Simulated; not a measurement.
# Ta2Te6Re2, a composed functional: a self-consistent calculation at fixed positions

Program: an electronic-structure code (development build), plane waves with its own PAW datasets. The cell is a known structure type with other elements put in, then strained and with its atoms displaced. It was generated, and needn't be a real material.

## Input

Lengths are in Å, energies in eV and positions fractional. Keys for the starting density, mixing and convergence are left out.

```yaml
crystal:
  lattice:
    - [7.540774, 0.007844, -0.073571]
    - [0.003839, 3.569641, -0.039397]
    - [-3.42349, -0.105776, 9.306607]
  atoms:
    - { symbol: Ta, position: [0.333083, 0.318479, 0.267459] }
    - { symbol: Ta, position: [0.647832, 0.83481, 0.690055] }
    - { symbol: Te, position: [0.922388, 0.313238, 0.172339] }
    - { symbol: Te, position: [0.040052, 0.888705, 0.806731] }
    - { symbol: Te, position: [0.503413, 0.872333, 0.152005] }
    - { symbol: Te, position: [0.554122, 0.375755, 0.827333] }
    - { symbol: Te, position: [0.679248, 0.3404, 0.474775] }
    - { symbol: Te, position: [0.237671, 0.896168, 0.525519] }
    - { symbol: Re, position: [0.1296, 0.741717, 0.086046] }
    - { symbol: Re, position: [0.861122, 0.413543, 0.912881] }
kpoints:
  mp_grid: { grid: [3, 5, 2], shift: [0.0, 0.0, 0.0] }
magnetization:
  spin_polarized: false
scf:
  occupations: { method: fermi_dirac }
  lower_state_search: "off"
hamiltonian:
  pseudopotentials: { kind: paw }
  xc: { exchange: { rpbe: 0.72, b88: 0.28 }, correlation: lyp }
basis:
  ecutwfc: 420
```

## Result

- Free energy: -83550.4440 eV per cell, -8355.0444 eV per atom (its zero depends on the PAW datasets)
- Energy extrapolated to zero smearing: -83550.3720 eV per cell
- Valence electrons: 152
- k-points at the start of the run: 16
- Spin: not polarised

Electrons near each atom are the smooth valence density's integral over a sphere (radii in Å: Ta 1.40, Te 1.40, Re 1.40). The spheres may overlap, only waves up to 11 Å⁻¹ are summed, and the values aren't ionic charges.

| Atom | Electrons |
|---|---|
| Ta 1 | 11.48 |
| Ta 2 | 11.57 |
| Te 3 | 14.38 |
| Te 4 | 14.33 |
| Te 5 | 14.36 |
| Te 6 | 14.98 |
| Te 7 | 14.30 |
| Te 8 | 14.06 |
| Re 9 | 14.12 |
| Re 10 | 14.53 |

Long-wave Fourier components of the smooth valence density, as its integral over the cell times exp(-iG·r), in electrons:

| h k l | d, Å | Re | Im |
|---|---|---|---|
| 0 0 1 | 9.271 | 16.4 | 1.18 |
| 1 0 0 | 7.052 | -1.09 | 6.60 |
| 1 0 -1 | 6.917 | 38.1 | 1.99 |
| 1 0 1 | 4.846 | 0.68 | 4.94 |
| 1 0 -2 | 4.716 | 19.6 | -3.22 |
| 0 0 2 | 4.636 | -9.31 | -8.03 |
| 2 0 -1 | 3.769 | 12.0 | 8.34 |
| 0 1 0 | 3.569 | -1.56 | -1.04 |
| 2 0 0 | 3.526 | 8.62 | -14.2 |
| 2 0 -2 | 3.458 | -24.7 | -6.53 |
| 1 0 2 | 3.365 | -4.53 | -0.60 |
| 0 1 -1 | 3.356 | 0.65 | -0.10 |
| 0 1 1 | 3.306 | -19.0 | 6.70 |
| 1 0 -3 | 3.292 | -3.51 | -2.56 |

This state isn't known to be the ground state.
